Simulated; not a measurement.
# Bi2O9PbNb2, a composed functional +U: a self-consistent calculation at fixed positions

Program: an electronic-structure code (development build), plane waves with its own PAW datasets. The cell is strained, with displaced atoms. It was generated, and needn't be a real material.

## Input

Lengths are in Å, energies in eV and positions fractional. Keys for the starting density, mixing and convergence are left out.

```yaml
crystal:
  lattice:
    - [-2.693596, 2.710817, -0.010118]
    - [2.716002, -0.02458, 12.584817]
    - [2.698562, 2.715773, -0.001547]
  atoms:
    - { symbol: Bi, position: [0.207129, 0.408135, 0.798394] }
    - { symbol: Bi, position: [0.802418, 0.599748, 0.205651] }
    - { symbol: O, position: [0.244083, 0.50809, 0.244502] }
    - { symbol: O, position: [0.491572, 0.992417, 0.496908] }
    - { symbol: Pb, position: [0.985505, 0.998544, 0.976965] }
    - { symbol: O, position: [0.090525, 0.176406, 0.409522] }
    - { symbol: O, position: [0.41981, 0.826194, 0.10153] }
    - { symbol: Nb, position: [0.405457, 0.823698, 0.584856] }
    - { symbol: Nb, position: [0.608794, 0.172014, 0.417223] }
    - { symbol: O, position: [0.320064, 0.647713, 0.67031] }
    - { symbol: O, position: [0.666741, 0.351417, 0.332888] }
    - { symbol: O, position: [0.914265, 0.828709, 0.580988] }
    - { symbol: O, position: [0.586334, 0.177538, 0.900083] }
    - { symbol: O, position: [0.751416, 0.498362, 0.763429] }
kpoints:
  mp_grid: { grid: [5, 2, 5], shift: [0.5, 0.5, 0.5] }
magnetization:
  spin_polarized: false
scf:
  occupations: { method: cold, width: 0.046 }
  lower_state_search: "off"
hamiltonian:
  pseudopotentials: { kind: paw }
  xc: { exchange: { slater: 0.46, rpw86: 0.54 }, correlation: pbe }
  hubbard:
    projectors: all-electron-ortho-atomic
    sites: [{ species: Nb, l: d, u: 4.36, j: 0.5 }]
basis:
  ecutwfc: 420
```

## Result

- Free energy: -50327.1741 eV per cell, -3594.7982 eV per atom (its zero depends on the PAW datasets)
- Energy extrapolated to zero smearing: -50327.1741 eV per cell
- Valence electrons: 124
- k-points at the start of the run: 25
- Spin: not polarised

Electrons near each atom are the smooth valence density's integral over a sphere (radii in Å: Bi 1.40, O 0.95, Pb 1.40, Nb 1.40). The spheres may overlap, only waves up to 11 Å⁻¹ are summed, and the values aren't ionic charges.

| Atom | Electrons |
|---|---|
| Bi 1 | 12.70 |
| Bi 2 | 12.70 |
| O 3 | 5.69 |
| O 4 | 5.64 |
| Pb 5 | 11.80 |
| O 6 | 5.82 |
| O 7 | 5.83 |
| Nb 8 | 12.16 |
| Nb 9 | 12.10 |
| O 10 | 5.51 |
| O 11 | 5.48 |
| O 12 | 5.82 |
| O 13 | 5.81 |
| O 14 | 5.69 |

Eigenvalues of the Hubbard occupation matrices (for one spin):

- Nb 8 4d: 0.26 0.27 0.28 0.36 0.36
- Nb 9 4d: 0.27 0.27 0.27 0.36 0.36

Long-wave Fourier components of the smooth valence density, as its integral over the cell times exp(-iG·r), in electrons:

| h k l | d, Å | Re | Im |
|---|---|---|---|
| 0 1 0 | 12.580 | -1.23 | 1.20 |
| 0 2 0 | 6.290 | 8.56 | -0.11 |
| 0 3 0 | 4.194 | -18.5 | 1.53 |
| 0 0 1 | 3.785 | -9.48 | 0.96 |
| 0 1 1 | 3.784 | -7.89 | 0.49 |
| 1 -1 0 | 3.781 | -9.55 | 1.43 |
| 1 0 0 | 3.775 | -7.97 | 0.82 |
| 1 -2 0 | 3.484 | -0.01 | 0.94 |
| 0 1 -1 | 3.484 | -2.02 | -0.99 |
| 0 2 1 | 3.482 | 0.92 | 1.68 |
| 1 1 0 | 3.470 | 1.47 | 1.47 |
| 0 4 0 | 3.145 | -8.97 | 1.64 |
| 1 -3 0 | 3.051 | 23.1 | 0.16 |
| 0 2 -1 | 3.048 | 25.4 | -1.95 |

This state isn't known to be the ground state.
